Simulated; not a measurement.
# MgB2, a composed functional: a self-consistent calculation at fixed positions

Program: an electronic-structure code (development build), plane waves with its own PAW datasets. The cell is strained, with displaced atoms. It was generated, and needn't be a real material.

## Input

Lengths are in Å, energies in eV and positions fractional. Keys for the starting density, mixing and convergence are left out.

```yaml
crystal:
  lattice:
    - [3.165306, -0.087829, 0.001231]
    - [-1.658715, 2.811782, 0.036692]
    - [0.001406, 0.049195, 3.490406]
  atoms:
    - { symbol: Mg, position: [0.972739, 0.013536, 0.992277] }
    - { symbol: B, position: [0.334581, 0.665362, 0.4937] }
    - { symbol: B, position: [0.664834, 0.34545, 0.500526] }
kpoints:
  mp_grid: { grid: [7, 6, 5], shift: [0.5, 0.0, 0.5] }
magnetization:
  spin_polarized: false
scf:
  occupations: { method: fermi_dirac }
  lower_state_search: "off"
hamiltonian:
  pseudopotentials: { kind: paw }
  xc: { exchange: r2scan, correlation: pbesol }
basis:
  ecutwfc: 500
```

## Result

- Free energy: -2243.2941 eV per cell, -747.7647 eV per atom (its zero depends on the PAW datasets)
- Energy extrapolated to zero smearing: -2243.2843 eV per cell
- Valence electrons: 16
- k-points at the start of the run: 106
- Spin: not polarised

Electrons near each atom are the smooth valence density's integral over a sphere (radii in Å: Mg 1.40, B 1.15). The spheres may overlap, only waves up to 11 Å⁻¹ are summed, and the values aren't ionic charges.

| Atom | Electrons |
|---|---|
| Mg 1 | 9.19 |
| B 2 | 3.08 |
| B 3 | 3.07 |

Long-wave Fourier components of the smooth valence density, as its integral over the cell times exp(-iG·r), in electrons:

| h k l | d, Å | Re | Im |
|---|---|---|---|
| 0 0 1 | 3.489 | 4.00 | 0.31 |
| 1 -1 0 | 2.812 | 5.49 | 1.73 |
| 0 1 0 | 2.764 | 5.44 | -0.54 |
| 1 0 0 | 2.681 | 5.45 | 1.16 |
| 1 -1 -1 | 2.203 | 6.59 | 1.27 |
| 0 1 1 | 2.196 | 6.88 | -0.24 |
| 1 -1 1 | 2.176 | 6.43 | 1.85 |
| 1 0 1 | 2.142 | 6.47 | 1.32 |
| 0 1 -1 | 2.138 | 6.61 | -0.83 |
| 1 0 -1 | 2.111 | 6.53 | 0.72 |
| 0 0 2 | 1.745 | 5.71 | 0.52 |
| 1 -2 0 | 1.632 | 4.79 | 1.67 |
| 2 -1 0 | 1.581 | 4.38 | 2.00 |
| 1 1 0 | 1.555 | 4.76 | 0.41 |

This state isn't known to be the ground state.
